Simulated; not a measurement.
# PrIn5Co, a composed functional: a self-consistent calculation at fixed positions

Program: an electronic-structure code (development build), plane waves with its own PAW datasets. The cell is a known structure type with other elements put in, at an estimated volume. It was generated, and needn't be a real material.

## Input

Lengths are in Å, energies in eV and positions fractional. Keys for the starting density, mixing and convergence are left out.

```yaml
crystal:
  lattice:
    - [4.570639, 0.0, 0.0]
    - [0.0, 4.570639, 0.0]
    - [0.0, 0.0, 7.451975]
  atoms:
    - { symbol: Pr, position: [0.0, 0.0, 0.0] }
    - { symbol: In, position: [0.5, 0.5, 0.0] }
    - { symbol: In, position: [0.5, 0.0, 0.30469] }
    - { symbol: In, position: [0.0, 0.5, 0.30469] }
    - { symbol: In, position: [0.5, 0.0, 0.69531] }
    - { symbol: In, position: [0.0, 0.5, 0.69531] }
    - { symbol: Co, position: [0.0, 0.0, 0.5] }
kpoints:
  mp_grid: { grid: [4, 4, 3], shift: [0.0, 0.0, 0.5] }
magnetization:
  spin_polarized: false
scf:
  occupations: { method: fermi_dirac }
  lower_state_search: standard
hamiltonian:
  pseudopotentials: { kind: paw }
  xc: { exchange: r2scan, correlation: pbesol }
basis:
  ecutwfc: 500
```

## Result

- Free energy: -40199.4476 eV per cell, -5742.7782 eV per atom (its zero depends on the PAW datasets)
- Energy extrapolated to zero smearing: -40199.2944 eV per cell
- Valence electrons: 95
- k-points at the start of the run: 12
- Spin: not polarised

Electrons near each atom are the smooth valence density's integral over a sphere (radii in Å: Pr 1.40, In 1.40, Co 1.39). The spheres may overlap, only waves up to 11 Å⁻¹ are summed, and the values aren't ionic charges.

| Atom | Electrons |
|---|---|
| Pr 1 | 10.53 |
| In 2 | 11.55 |
| In 3 | 11.54 |
| In 4 | 11.54 |
| In 5 | 11.54 |
| In 6 | 11.54 |
| Co 7 | 16.65 |

Long-wave Fourier components of the smooth valence density, as its integral over the cell times exp(-iG·r), in electrons:

| h k l | d, Å | Re | Im |
|---|---|---|---|
| 0 0 1 | 7.452 | -9.09 | 0.00 |
| 0 1 0 | 4.571 | 13.6 | 0.00 |
| 1 0 0 | 4.571 | 13.6 | 0.00 |
| 0 1 1 | 3.896 | -15.8 | 0.00 |
| 0 1 -1 | 3.896 | -15.8 | 0.00 |
| 1 0 1 | 3.896 | -15.8 | 0.00 |
| 1 0 -1 | 3.896 | -15.8 | 0.00 |
| 0 0 2 | 3.726 | 2.62 | 0.00 |
| 1 1 0 | 3.232 | -5.00 | 0.00 |
| 1 -1 0 | 3.232 | -5.00 | 0.00 |
| 1 1 1 | 2.965 | 10.4 | 0.00 |
| 1 1 -1 | 2.965 | 10.4 | 0.00 |
| 1 -1 1 | 2.965 | 10.4 | 0.00 |
| 1 -1 -1 | 2.965 | 10.4 | 0.00 |

This state isn't known to be the ground state.
